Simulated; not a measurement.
# Cs2SbAgCl6, r2SCAN: a self-consistent calculation at fixed positions

Program: an electronic-structure code (development build), plane waves with its own PAW datasets. The cell is strained, with displaced atoms. It was generated, and needn't be a real material.

## Input

Lengths are in Å, energies in eV and positions fractional. Keys for the starting density, mixing and convergence are left out.

```yaml
crystal:
  lattice:
    - [-0.108136, 5.227977, 5.268346]
    - [5.30768, -0.040562, 5.200772]
    - [5.239941, 5.092664, 0.027177]
  atoms:
    - { symbol: Cs, position: [0.253248, 0.249461, 0.268766] }
    - { symbol: Cs, position: [0.771758, 0.734982, 0.739278] }
    - { symbol: Sb, position: [0.009064, 0.017231, 0.991159] }
    - { symbol: Ag, position: [0.513918, 0.471227, 0.512955] }
    - { symbol: Cl, position: [0.74715, 0.254544, 0.268691] }
    - { symbol: Cl, position: [0.254492, 0.757357, 0.23943] }
    - { symbol: Cl, position: [0.278737, 0.730056, 0.742413] }
    - { symbol: Cl, position: [0.74229, 0.238951, 0.780589] }
    - { symbol: Cl, position: [0.273291, 0.248426, 0.733569] }
    - { symbol: Cl, position: [0.752582, 0.779421, 0.231743] }
kpoints:
  mp_grid: { grid: [3, 3, 3], shift: [0.0, 0.0, 0.0] }
magnetization:
  spin_polarized: false
scf:
  occupations: { method: fermi_dirac, width: 0.0746 }
  lower_state_search: "off"
hamiltonian:
  pseudopotentials: { kind: paw }
  xc: r2scan
basis:
  ecutwfc: 500
```

## Result

- Free energy: -31990.6453 eV per cell, -3199.0645 eV per atom (its zero depends on the PAW datasets)
- Energy extrapolated to zero smearing: -31990.6453 eV per cell
- Valence electrons: 94
- k-points at the start of the run: 14
- Spin: not polarised

Electrons near each atom are the smooth valence density's integral over a sphere (radii in Å: Cs 1.40, Sb 1.40, Ag 1.40, Cl 1.28). The spheres may overlap, only waves up to 11 Å⁻¹ are summed, and the values aren't ionic charges.

| Atom | Electrons |
|---|---|
| Cs 1 | 6.68 |
| Cs 2 | 6.67 |
| Sb 3 | 12.85 |
| Ag 4 | 18.05 |
| Cl 5 | 6.25 |
| Cl 6 | 6.25 |
| Cl 7 | 6.21 |
| Cl 8 | 6.29 |
| Cl 9 | 6.30 |
| Cl 10 | 6.23 |

Long-wave Fourier components of the smooth valence density, as its integral over the cell times exp(-iG·r), in electrons:

| h k l | d, Å | Re | Im |
|---|---|---|---|
| 1 0 0 | 6.173 | -5.96 | 0.81 |
| 0 1 0 | 6.066 | -3.79 | -4.48 |
| 1 1 1 | 6.007 | -3.36 | -1.59 |
| 0 0 1 | 5.963 | -4.88 | 2.02 |
| 0 1 1 | 5.325 | 27.8 | 0.22 |
| 1 1 0 | 5.220 | 27.5 | 1.68 |
| 1 0 1 | 5.178 | 27.4 | -1.93 |
| 1 -1 0 | 3.776 | 23.6 | -3.18 |
| 1 0 -1 | 3.741 | 24.0 | 1.11 |
| 1 2 1 | 3.715 | 23.5 | 1.73 |
| 2 1 1 | 3.710 | 23.6 | -3.68 |
| 1 1 2 | 3.652 | 23.7 | 0.07 |
| 0 1 -1 | 3.643 | 23.3 | 4.49 |
| 1 -1 -1 | 3.239 | -5.18 | 2.46 |

This state isn't known to be the ground state.
